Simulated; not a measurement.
# SrSb2O6, a composed functional: a self-consistent calculation at fixed positions

Program: an electronic-structure code (development build), plane waves with its own PAW datasets. The cell matches entry 2009657 of the Crystallography Open Database, at 1.027 times its volume per atom.

## Input

Lengths are in Å, energies in eV and positions fractional. Keys for the starting density, mixing and convergence are left out.

```yaml
crystal:
  lattice:
    - [2.659557, 4.606485, 0.0]
    - [-2.659557, 4.606485, 0.0]
    - [0.0, 0.0, 5.413442]
  atoms:
    - { symbol: Sr, position: [0.0, 0.0, 0.0] }
    - { symbol: Sb, position: [0.33333, 0.33334, 0.5] }
    - { symbol: Sb, position: [0.66667, 0.66666, 0.5] }
    - { symbol: O, position: [0.3798, 0.6202, 0.3035] }
    - { symbol: O, position: [0.0, 0.3798, 0.3035] }
    - { symbol: O, position: [0.6202, 0.0, 0.3035] }
    - { symbol: O, position: [0.0, 0.6202, 0.6965] }
    - { symbol: O, position: [0.6202, 0.3798, 0.6965] }
    - { symbol: O, position: [0.3798, 0.0, 0.6965] }
kpoints:
  mp_grid: { grid: [3, 3, 2], shift: [0, 0, 0] }
magnetization:
  spin_polarized: false
scf:
  occupations: { method: fermi_dirac, width: 0.0194 }
hamiltonian:
  pseudopotentials: { kind: paw }
  xc: { preset: r2scan0, exx: 0.266 }
basis:
  ecutwfc: 500
```

## Result

The hybrid ran on the mesh above. Its free energy and density were then corrected to a 4×4×4 mesh, by adding the change that an r2SCAN run showed between the two meshes.

- Free energy: -19964.7102 eV per cell, -2218.3011 eV per atom (its zero depends on the PAW datasets)
- Valence electrons: 76
- k-points at the start of the run: 6
- Spin: not polarised

Electrons near each atom are the smooth valence density's integral over a sphere (radii in Å: Sr 1.40, Sb 1.40, O 0.95). The spheres may overlap, only waves up to 11 Å⁻¹ are summed, and the values aren't ionic charges.

| Atom | Electrons |
|---|---|
| Sr 1 | 7.94 |
| Sb 2 | 14.02 |
| Sb 3 | 14.02 |
| O 4 | 5.84 |
| O 5 | 5.84 |
| O 6 | 5.84 |
| O 7 | 5.84 |
| O 8 | 5.84 |
| O 9 | 5.84 |

Long-wave Fourier components of the smooth valence density, as its integral over the cell times exp(-iG·r), in electrons:

| h k l | d, Å | Re | Im |
|---|---|---|---|
| 0 0 1 | 5.413 | -27.8 | 0.00 |
| 0 1 0 | 4.606 | -9.43 | 0.00 |
| 1 0 0 | 4.606 | -9.43 | 0.00 |
| 1 1 0 | 4.606 | -9.43 | 0.00 |
| 0 1 1 | 3.508 | 16.6 | 0.00 |
| 0 1 -1 | 3.508 | 16.6 | 0.00 |
| 1 0 1 | 3.508 | 16.6 | 0.00 |
| 1 0 -1 | 3.508 | 16.6 | 0.00 |
| 1 1 1 | 3.508 | 16.6 | 0.00 |
| 1 1 -1 | 3.508 | 16.6 | 0.00 |
| 0 0 2 | 2.707 | 0.35 | 0.00 |
| 1 2 0 | 2.660 | 8.01 | 0.00 |
| 1 -1 0 | 2.660 | 8.01 | 0.00 |
| 2 1 0 | 2.660 | 8.01 | 0.00 |

This state isn't known to be the ground state.
